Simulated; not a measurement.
# Se2Bi2Si5Mg10, a composed functional: a self-consistent calculation at fixed positions

Program: an electronic-structure code (development build), plane waves with its own PAW datasets. The cell is a stack of two films. It was generated, and needn't be a real material.

## Input

Lengths are in Å, energies in eV and positions fractional. Keys for the starting density, mixing and convergence are left out.

```yaml
crystal:
  lattice:
    - [4.527348, 0.000813, 0.002386]
    - [2.26297, -3.901906, 0.001615]
    - [0.01402, -0.002864, 26.426293]
  atoms:
    - { symbol: Se, position: [0.951593, 0.82752, 0.037168] }
    - { symbol: Se, position: [0.277676, 0.180831, 0.164745] }
    - { symbol: Bi, position: [0.680722, 0.422673, 0.10464] }
    - { symbol: Bi, position: [0.961924, 0.814263, 0.256416] }
    - { symbol: Si, position: [0.197051, 0.546636, 0.363473] }
    - { symbol: Si, position: [0.427091, 0.904852, 0.512031] }
    - { symbol: Si, position: [0.862933, 0.278714, 0.641722] }
    - { symbol: Si, position: [0.084786, 0.681806, 0.77603] }
    - { symbol: Si, position: [0.466427, 0.912827, 0.913513] }
    - { symbol: Mg, position: [0.472118, 0.982672, 0.396073] }
    - { symbol: Mg, position: [0.801729, 0.260402, 0.550115] }
    - { symbol: Mg, position: [0.182565, 0.59361, 0.674231] }
    - { symbol: Mg, position: [0.509551, 0.919397, 0.819884] }
    - { symbol: Mg, position: [0.797957, 0.228601, 0.953977] }
    - { symbol: Mg, position: [0.792887, 0.318146, 0.332454] }
    - { symbol: Mg, position: [0.073499, 0.659181, 0.463805] }
    - { symbol: Mg, position: [0.493552, 0.92838, 0.60673] }
    - { symbol: Mg, position: [0.783046, 0.309613, 0.73943] }
    - { symbol: Mg, position: [0.238421, 0.602929, 0.885016] }
kpoints:
  mp_grid: { grid: [5, 5, 1], shift: [0.0, 0.5, 0.0] }
magnetization:
  spin_polarized: false
scf:
  occupations: { method: fermi_dirac }
  lower_state_search: "off"
hamiltonian:
  pseudopotentials: { kind: paw }
  xc: { exchange: r2scan, correlation: pbe }
basis:
  ecutwfc: 500
```

## Result

- Free energy: -58234.4085 eV per cell, -3064.9689 eV per atom (its zero depends on the PAW datasets)
- Energy extrapolated to zero smearing: -58234.3134 eV per cell
- Valence electrons: 182
- k-points at the start of the run: 13
- Spin: not polarised

Electrons near each atom are the smooth valence density's integral over a sphere (radii in Å: Se 1.40, Bi 1.40, Si 1.40, Mg 1.40). The spheres may overlap, only waves up to 11 Å⁻¹ are summed, and the values aren't ionic charges.

| Atom | Electrons |
|---|---|
| Se 1 | 14.93 |
| Se 2 | 14.90 |
| Bi 3 | 12.49 |
| Bi 4 | 12.65 |
| Si 5 | 3.41 |
| Si 6 | 3.31 |
| Si 7 | 3.50 |
| Si 8 | 3.31 |
| Si 9 | 3.41 |
| Mg 10 | 8.97 |
| Mg 11 | 9.02 |
| Mg 12 | 8.95 |
| Mg 13 | 8.99 |
| Mg 14 | 8.79 |
| Mg 15 | 8.99 |
| Mg 16 | 8.84 |
| Mg 17 | 9.03 |
| Mg 18 | 8.94 |
| Mg 19 | 9.06 |

Long-wave Fourier components of the smooth valence density, as its integral over the cell times exp(-iG·r), in electrons:

| h k l | d, Å | Re | Im |
|---|---|---|---|
| 0 0 1 | 26.426 | 6.07 | -5.48 |
| 0 0 2 | 13.213 | 0.61 | -9.45 |
| 0 0 3 | 8.809 | 0.52 | -4.67 |
| 0 0 4 | 6.607 | -12.7 | -4.01 |
| 0 0 5 | 5.285 | -3.07 | 2.51 |
| 0 0 6 | 4.404 | -2.36 | -1.50 |
| 1 0 0 | 3.917 | 11.2 | 10.3 |
| 1 1 0 | 3.916 | 9.20 | 11.3 |
| 0 1 0 | 3.902 | 5.91 | 0.66 |
| 1 0 1 | 3.875 | 6.46 | -8.27 |
| 1 0 -1 | 3.874 | 5.00 | 14.1 |
| 1 1 1 | 3.874 | 13.6 | 15.1 |
| 1 1 -1 | 3.873 | 6.37 | -0.56 |
| 0 1 1 | 3.861 | -6.62 | -6.55 |

This state isn't known to be the ground state.
